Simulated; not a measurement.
# NaYSe2, a composed functional: a self-consistent calculation at fixed positions

Program: an electronic-structure code (development build), plane waves with its own PAW datasets. The cell is a known structure type with other elements put in, at an estimated volume. It was generated, and needn't be a real material.

## Input

Lengths are in Å, energies in eV and positions fractional. Keys for the starting density, mixing and convergence are left out.

```yaml
crystal:
  lattice:
    - [2.030213, 3.516432, 0.0]
    - [-2.030213, 3.516432, 0.0]
    - [0.0, -2.344284, 7.151585]
  atoms:
    - { symbol: Na, position: [0.0, 0.0, 0.0] }
    - { symbol: "Y", position: [0.5, 0.5, 0.5] }
    - { symbol: Se, position: [0.23958, 0.23958, 0.71874] }
    - { symbol: Se, position: [0.76042, 0.76042, 0.28126] }
kpoints:
  mp_grid: { grid: [5, 5, 3], shift: [0.0, 0.0, 0.5] }
magnetization:
  spin_polarized: false
scf:
  occupations: { method: fermi_dirac }
  lower_state_search: "off"
hamiltonian:
  pseudopotentials: { kind: paw }
  xc:
    exchange: { pbe: { weight: 1.0, kappa: 0.455, mu: 0.1891 } }
    correlation: { pbe: { weight: 1.0, beta: 0.0584 } }
basis:
  ecutwfc: 420
```

## Result

- Free energy: -16211.5161 eV per cell, -4052.8790 eV per atom (its zero depends on the PAW datasets)
- Energy extrapolated to zero smearing: -16211.5161 eV per cell
- Valence electrons: 52
- k-points at the start of the run: 24
- Spin: not polarised

Electrons near each atom are the smooth valence density's integral over a sphere (radii in Å: Na 1.40, Y 1.40, Se 1.40). The spheres may overlap, only waves up to 11 Å⁻¹ are summed, and the values aren't ionic charges.

| Atom | Electrons |
|---|---|
| Na 1 | 8.21 |
| Y 2 | 8.86 |
| Se 3 | 15.13 |
| Se 4 | 15.13 |

Long-wave Fourier components of the smooth valence density, as its integral over the cell times exp(-iG·r), in electrons:

| h k l | d, Å | Re | Im |
|---|---|---|---|
| 0 0 1 | 7.152 | -6.80 | 0.00 |
| 0 0 2 | 3.576 | -9.11 | 0.00 |
| 0 1 0 | 3.470 | 2.53 | 0.00 |
| 1 1 -1 | 3.470 | 2.53 | 0.00 |
| 1 0 0 | 3.470 | 2.53 | 0.00 |
| 0 1 -1 | 3.341 | -10.4 | 0.00 |
| 1 1 0 | 3.341 | -10.4 | 0.00 |
| 1 0 -1 | 3.341 | -10.4 | 0.00 |
| 0 1 1 | 2.941 | 32.5 | 0.00 |
| 1 0 1 | 2.941 | 32.5 | 0.00 |
| 1 1 -2 | 2.941 | 32.5 | 0.00 |
| 0 1 -2 | 2.720 | 8.31 | 0.00 |
| 1 0 -2 | 2.720 | 8.31 | 0.00 |
| 1 1 1 | 2.720 | 8.31 | 0.00 |

This state isn't known to be the ground state.
